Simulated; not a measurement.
# Cu2La2Se2O2, PBE: a self-consistent calculation at fixed positions

Program: an electronic-structure code (development build), plane waves with its own PAW datasets. The cell is strained, with displaced atoms. It was generated, and needn't be a real material.

## Input

Lengths are in Å, energies in eV and positions fractional. Keys for the starting density, mixing and convergence are left out.

```yaml
crystal:
  lattice:
    - [3.995347, 0.029566, -0.024039]
    - [0.029566, 4.041132, -0.044941]
    - [-0.051998, -0.09721, 8.683216]
  atoms:
    - { symbol: Cu, position: [0.191106, 0.779893, 0.480277] }
    - { symbol: Cu, position: [0.764683, 0.245189, 0.487192] }
    - { symbol: La, position: [0.229505, 0.263073, 0.126611] }
    - { symbol: La, position: [0.698752, 0.741103, 0.849571] }
    - { symbol: Se, position: [0.303323, 0.303297, 0.668782] }
    - { symbol: Se, position: [0.774986, 0.754023, 0.323395] }
    - { symbol: O, position: [0.208529, 0.778383, 0.999682] }
    - { symbol: O, position: [0.745184, 0.250751, 0.988474] }
kpoints:
  mp_grid: { grid: [5, 5, 2], shift: [0.5, 0.5, 0.0] }
magnetization:
  spin_polarized: false
scf:
  occupations: { method: methfessel_paxton, width: 0.1845 }
  lower_state_search: "off"
hamiltonian:
  pseudopotentials: { kind: paw }
  xc: pbe
basis:
  ecutwfc: 420
```

## Result

- Free energy: -37833.7376 eV per cell, -4729.2172 eV per atom (its zero depends on the PAW datasets)
- Energy extrapolated to zero smearing: -37833.7376 eV per cell
- Valence electrons: 104
- k-points at the start of the run: 26
- Spin: not polarised

Electrons near each atom are the smooth valence density's integral over a sphere (radii in Å: Cu 1.40, La 1.40, Se 1.40, O 0.95). The spheres may overlap, only waves up to 11 Å⁻¹ are summed, and the values aren't ionic charges.

| Atom | Electrons |
|---|---|
| Cu 1 | 18.73 |
| Cu 2 | 18.59 |
| La 3 | 8.41 |
| La 4 | 8.34 |
| Se 5 | 15.19 |
| Se 6 | 15.34 |
| O 7 | 5.74 |
| O 8 | 5.74 |

Long-wave Fourier components of the smooth valence density, as its integral over the cell times exp(-iG·r), in electrons:

| h k l | d, Å | Re | Im |
|---|---|---|---|
| 0 0 1 | 8.681 | -26.7 | -2.73 |
| 0 0 2 | 4.341 | 26.0 | 6.45 |
| 0 1 0 | 4.040 | -0.30 | 0.33 |
| 1 0 0 | 3.995 | 5.22 | 1.49 |
| 0 1 -1 | 3.694 | -15.0 | 4.02 |
| 1 0 -1 | 3.645 | -17.4 | 6.56 |
| 0 1 1 | 3.632 | 12.6 | -4.24 |
| 1 0 1 | 3.613 | 6.65 | -9.31 |
| 0 1 -2 | 2.991 | 31.5 | -7.04 |
| 1 0 -2 | 2.957 | 33.0 | -5.07 |
| 0 1 2 | 2.925 | -19.7 | 1.23 |
| 1 0 2 | 2.922 | -15.4 | 3.25 |
| 0 0 3 | 2.894 | -3.79 | -7.61 |
| 1 1 0 | 2.861 | 11.2 | 9.17 |

This state isn't known to be the ground state.
